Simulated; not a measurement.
# NaBiCs2Cl6, PBE: a self-consistent calculation at fixed positions

Program: an electronic-structure code (development build), plane waves with its own PAW datasets. The cell matches entry 4002957 of the Crystallography Open Database, at 1.026 times its volume per atom.

## Input

Lengths are in Å, energies in eV and positions fractional. Keys for the starting density, mixing and convergence are left out.

```yaml
crystal:
  lattice:
    - [0.0, 5.468637, 5.468637]
    - [5.468637, 0.0, 5.468637]
    - [5.468637, 5.468637, 0.0]
  atoms:
    - { symbol: Na, position: [0.0, 0.0, 0.0] }
    - { symbol: Bi, position: [0.5, 0.5, 0.5] }
    - { symbol: Cs, position: [0.25, 0.25, 0.25] }
    - { symbol: Cs, position: [0.75, 0.75, 0.75] }
    - { symbol: Cl, position: [0.7477, 0.2523, 0.2523] }
    - { symbol: Cl, position: [0.2523, 0.7477, 0.2523] }
    - { symbol: Cl, position: [0.2523, 0.7477, 0.7477] }
    - { symbol: Cl, position: [0.7477, 0.2523, 0.7477] }
    - { symbol: Cl, position: [0.2523, 0.2523, 0.7477] }
    - { symbol: Cl, position: [0.7477, 0.7477, 0.2523] }
kpoints:
  mp_grid: { grid: [3, 3, 3], shift: [0.0, 0.0, 0.0] }
magnetization:
  spin_polarized: false
scf:
  occupations: { method: fermi_dirac }
  lower_state_search: "off"
hamiltonian:
  pseudopotentials: { kind: paw }
  xc: pbe
basis:
  ecutwfc: 420
```

## Result

- Free energy: -31717.7506 eV per cell, -3171.7751 eV per atom (its zero depends on the PAW datasets)
- Energy extrapolated to zero smearing: -31717.7506 eV per cell
- Valence electrons: 84
- k-points at the start of the run: 4
- Spin: not polarised

Electrons near each atom are the smooth valence density's integral over a sphere (radii in Å: Na 1.40, Bi 1.40, Cs 1.40, Cl 1.28). The spheres may overlap, only waves up to 11 Å⁻¹ are summed, and the values aren't ionic charges.

| Atom | Electrons |
|---|---|
| Na 1 | 8.27 |
| Bi 2 | 12.56 |
| Cs 3 | 6.67 |
| Cs 4 | 6.67 |
| Cl 5 | 6.21 |
| Cl 6 | 6.21 |
| Cl 7 | 6.21 |
| Cl 8 | 6.21 |
| Cl 9 | 6.21 |
| Cl 10 | 6.21 |

Long-wave Fourier components of the smooth valence density, as its integral over the cell times exp(-iG·r), in electrons:

| h k l | d, Å | Re | Im |
|---|---|---|---|
| 0 0 1 | 6.315 | -4.83 | 0.00 |
| 0 1 0 | 6.315 | -4.83 | 0.00 |
| 1 0 0 | 6.315 | -4.83 | 0.00 |
| 1 1 1 | 6.315 | -4.83 | 0.00 |
| 0 1 1 | 5.469 | 18.9 | 0.00 |
| 1 0 1 | 5.469 | 18.9 | 0.00 |
| 1 1 0 | 5.469 | 18.9 | 0.00 |
| 0 1 -1 | 3.867 | 16.4 | 0.00 |
| 1 0 -1 | 3.867 | 16.4 | 0.00 |
| 1 1 2 | 3.867 | 16.4 | 0.00 |
| 1 2 1 | 3.867 | 16.4 | 0.00 |
| 1 -1 0 | 3.867 | 16.4 | 0.00 |
| 2 1 1 | 3.867 | 16.4 | 0.00 |
| 0 1 2 | 3.298 | -1.55 | 0.00 |

This state isn't known to be the ground state.
